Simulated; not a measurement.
# Ir, a composed functional: a self-consistent calculation at fixed positions

Program: an electronic-structure code (development build), plane waves with its own PAW datasets. The system is an isolated atom, molecule or cluster in a periodic box.

## Input

Lengths are in Å, energies in eV and positions fractional. Keys for the starting density, mixing and convergence are left out.

```yaml
crystal:
  lattice:
    - [10.724842, 0.0, 0.0]
    - [0.0, 10.499181, 0.0]
    - [0.0, 0.0, 8.505825]
  atoms:
    - { symbol: Ir, position: [0.80006, 0.989644, 0.783318] }
kpoints:
  mp_grid: { grid: [1, 1, 1], shift: [0.0, 0.0, 0.0] }
magnetization:
  spin_polarized: false
scf:
  occupations: { method: fermi_dirac }
  lower_state_search: "off"
hamiltonian:
  pseudopotentials: { kind: paw }
  xc: { exchange: r2scan, correlation: pbe }
basis:
  ecutwfc: 500
```

## Result

- Free energy: -11937.1364 eV per cell, -11937.1364 eV per atom (its zero depends on the PAW datasets)
- Energy extrapolated to zero smearing: -11936.8215 eV per cell
- Valence electrons: 17
- k-points at the start of the run: 1
- Spin: not polarised

Electrons near each atom are the smooth valence density's integral over a sphere (radii in Å: Ir 1.40). The spheres may overlap, only waves up to 11 Å⁻¹ are summed, and the values aren't ionic charges.

| Atom | Electrons |
|---|---|
| Ir 1 | 15.38 |

Long-wave Fourier components of the smooth valence density, as its integral over the cell times exp(-iG·r), in electrons:

| h k l | d, Å | Re | Im |
|---|---|---|---|
| 1 0 0 | 10.725 | 5.01 | 15.4 |
| 0 1 0 | 10.499 | 16.1 | 1.05 |
| 0 0 1 | 8.506 | 3.28 | 15.4 |
| 1 1 0 | 7.503 | 3.81 | 15.0 |
| 1 -1 0 | 7.503 | 5.72 | 14.3 |
| 1 0 1 | 6.664 | -13.0 | 7.53 |
| 1 0 -1 | 6.664 | 15.0 | -1.58 |
| 0 1 1 | 6.609 | 2.16 | 14.9 |
| 0 1 -1 | 6.609 | 4.07 | -14.5 |
| 1 1 1 | 5.627 | -12.9 | 6.37 |
| 1 1 -1 | 5.627 | 14.4 | -0.58 |
| 1 -1 1 | 5.627 | -12.0 | 7.99 |
| 1 -1 -1 | 5.627 | 14.2 | -2.44 |
| 2 0 0 | 5.362 | -11.5 | 8.33 |

A later search on this cell and these settings reached a state 141 meV per atom lower, so the state above isn't the ground state.
